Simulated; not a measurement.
# Sr4Bi4Zn2, PBE: a self-consistent calculation at fixed positions

Program: an electronic-structure code (development build), plane waves with its own PAW datasets. The cell is a known structure type with other elements put in, at an estimated volume. It was generated, and needn't be a real material.

## Input

Lengths are in Å, energies in eV and positions fractional. Keys for the starting density, mixing and convergence are left out.

```yaml
crystal:
  lattice:
    - [0.0, 0.0, 6.936123]
    - [7.008038, -3.561502, 3.468062]
    - [7.008038, 3.561502, -3.468062]
  atoms:
    - { symbol: Sr, position: [0.29327, 0.07086, 0.6574] }
    - { symbol: Sr, position: [0.70673, 0.92914, 0.3426] }
    - { symbol: Sr, position: [0.20673, 0.6574, 0.07086] }
    - { symbol: Sr, position: [0.79327, 0.3426, 0.92914] }
    - { symbol: Bi, position: [0.28871, 0.82502, 0.40244] }
    - { symbol: Bi, position: [0.71129, 0.17498, 0.59756] }
    - { symbol: Bi, position: [0.21129, 0.40244, 0.82502] }
    - { symbol: Bi, position: [0.78871, 0.59756, 0.17498] }
    - { symbol: Zn, position: [0.25, 0.5, 0.5] }
    - { symbol: Zn, position: [0.75, 0.5, 0.5] }
kpoints:
  mp_grid: { grid: [4, 3, 3], shift: [0.0, 0.5, 0.5] }
magnetization:
  spin_polarized: false
scf:
  occupations: { method: fermi_dirac, width: 0.0353 }
  lower_state_search: "off"
hamiltonian:
  pseudopotentials: { kind: paw }
  xc: pbe
basis:
  ecutwfc: 420
```

## Result

- Free energy: -70408.0896 eV per cell, -7040.8090 eV per atom (its zero depends on the PAW datasets)
- Energy extrapolated to zero smearing: -70408.0881 eV per cell
- Valence electrons: 124
- k-points at the start of the run: 14
- Spin: not polarised

Electrons near each atom are the smooth valence density's integral over a sphere (radii in Å: Sr 1.40, Bi 1.40, Zn 1.40). The spheres may overlap, only waves up to 11 Å⁻¹ are summed, and the values aren't ionic charges.

| Atom | Electrons |
|---|---|
| Sr 1 | 7.98 |
| Sr 2 | 7.98 |
| Sr 3 | 7.98 |
| Sr 4 | 7.98 |
| Bi 5 | 12.99 |
| Bi 6 | 12.99 |
| Bi 7 | 12.99 |
| Bi 8 | 12.99 |
| Zn 9 | 11.22 |
| Zn 10 | 11.22 |

Long-wave Fourier components of the smooth valence density, as its integral over the cell times exp(-iG·r), in electrons:

| h k l | d, Å | Re | Im |
|---|---|---|---|
| 0 1 1 | 7.008 | 25.2 | 0.00 |
| 0 0 1 | 6.350 | -25.5 | 0.00 |
| 0 1 0 | 6.350 | -25.5 | 0.00 |
| 1 0 -2 | 4.054 | -16.5 | 0.00 |
| 1 1 1 | 4.054 | -16.5 | 0.00 |
| 1 -1 -1 | 4.054 | 16.5 | 0.00 |
| 1 2 0 | 4.054 | 16.5 | 0.00 |
| 0 1 2 | 3.907 | -18.9 | 0.00 |
| 0 2 1 | 3.907 | -18.9 | 0.00 |
| 0 1 -1 | 3.562 | -33.6 | 0.00 |
| 0 2 2 | 3.504 | -38.1 | 0.00 |
| 2 1 -1 | 3.468 | 40.0 | 0.00 |
| 0 0 2 | 3.175 | 15.3 | 0.00 |
| 0 2 0 | 3.175 | 15.3 | 0.00 |

This state isn't known to be the ground state.
